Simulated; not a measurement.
# Ru4Er4Ge4, r2SCAN: a self-consistent calculation at fixed positions

Program: an electronic-structure code (development build), plane waves with its own PAW datasets. The cell matches entry 1532096 of the Crystallography Open Database, at 1.034 times its volume per atom.

## Input

Lengths are in Å, energies in eV and positions fractional. Keys for the starting density, mixing and convergence are left out.

```yaml
crystal:
  lattice:
    - [7.025348, 0.0, 0.0]
    - [0.0, 4.379292, 0.0]
    - [0.0, 0.0, 7.347161]
  atoms:
    - { symbol: Ru, position: [0.34547, 0.25, 0.43771] }
    - { symbol: Ru, position: [0.15453, 0.75, 0.93771] }
    - { symbol: Ru, position: [0.84547, 0.25, 0.06229] }
    - { symbol: Ru, position: [0.65453, 0.75, 0.56229] }
    - { symbol: Er, position: [0.00745, 0.25, 0.6919] }
    - { symbol: Er, position: [0.49255, 0.75, 0.1919] }
    - { symbol: Er, position: [0.50745, 0.25, 0.8081] }
    - { symbol: Er, position: [0.99255, 0.75, 0.3081] }
    - { symbol: Ge, position: [0.20722, 0.25, 0.10653] }
    - { symbol: Ge, position: [0.29278, 0.75, 0.60653] }
    - { symbol: Ge, position: [0.70722, 0.25, 0.39347] }
    - { symbol: Ge, position: [0.79278, 0.75, 0.89347] }
kpoints:
  mp_grid: { grid: [3, 4, 3], shift: [0.0, 0.0, 0.0] }
magnetization:
  spin_polarized: false
scf:
  occupations: { method: fermi_dirac, width: 0.0158 }
  lower_state_search: standard
hamiltonian:
  pseudopotentials: { kind: paw }
  xc: r2scan
basis:
  ecutwfc: 500
```

## Result

- Free energy: -89168.0421 eV per cell, -7430.6702 eV per atom (its zero depends on the PAW datasets)
- Energy extrapolated to zero smearing: -89167.9973 eV per cell
- Valence electrons: 208
- k-points at the start of the run: 12
- Spin: not polarised

Electrons near each atom are the smooth valence density's integral over a sphere (radii in Å: Ru 1.40, Er 1.40, Ge 1.40). The spheres may overlap, only waves up to 11 Å⁻¹ are summed, and the values aren't ionic charges.

| Atom | Electrons |
|---|---|
| Ru 1 | 15.26 |
| Ru 2 | 15.26 |
| Ru 3 | 15.26 |
| Ru 4 | 15.26 |
| Er 5 | 20.05 |
| Er 6 | 20.05 |
| Er 7 | 20.05 |
| Er 8 | 20.05 |
| Ge 9 | 13.27 |
| Ge 10 | 13.27 |
| Ge 11 | 13.27 |
| Ge 12 | 13.27 |

Long-wave Fourier components of the smooth valence density, as its integral over the cell times exp(-iG·r), in electrons:

| h k l | d, Å | Re | Im |
|---|---|---|---|
| 1 0 1 | 5.078 | 11.4 | 0.00 |
| 1 0 -1 | 5.078 | 11.4 | 0.00 |
| 0 1 1 | 3.762 | 17.0 | 0.00 |
| 0 1 -1 | 3.762 | -17.0 | 0.00 |
| 0 0 2 | 3.674 | -6.50 | 0.00 |
| 2 0 0 | 3.513 | 11.1 | 0.00 |
| 1 1 1 | 3.316 | 2.37 | 0.00 |
| 1 1 -1 | 3.316 | 2.37 | 0.00 |
| 1 -1 1 | 3.316 | -2.37 | 0.00 |
| 1 -1 -1 | 3.316 | -2.37 | 0.00 |
| 1 0 2 | 3.255 | -15.7 | 0.00 |
| 1 0 -2 | 3.255 | 15.7 | 0.00 |
| 2 0 1 | 3.169 | 6.93 | 0.00 |
| 2 0 -1 | 3.169 | -6.93 | 0.00 |

This state isn't known to be the ground state.
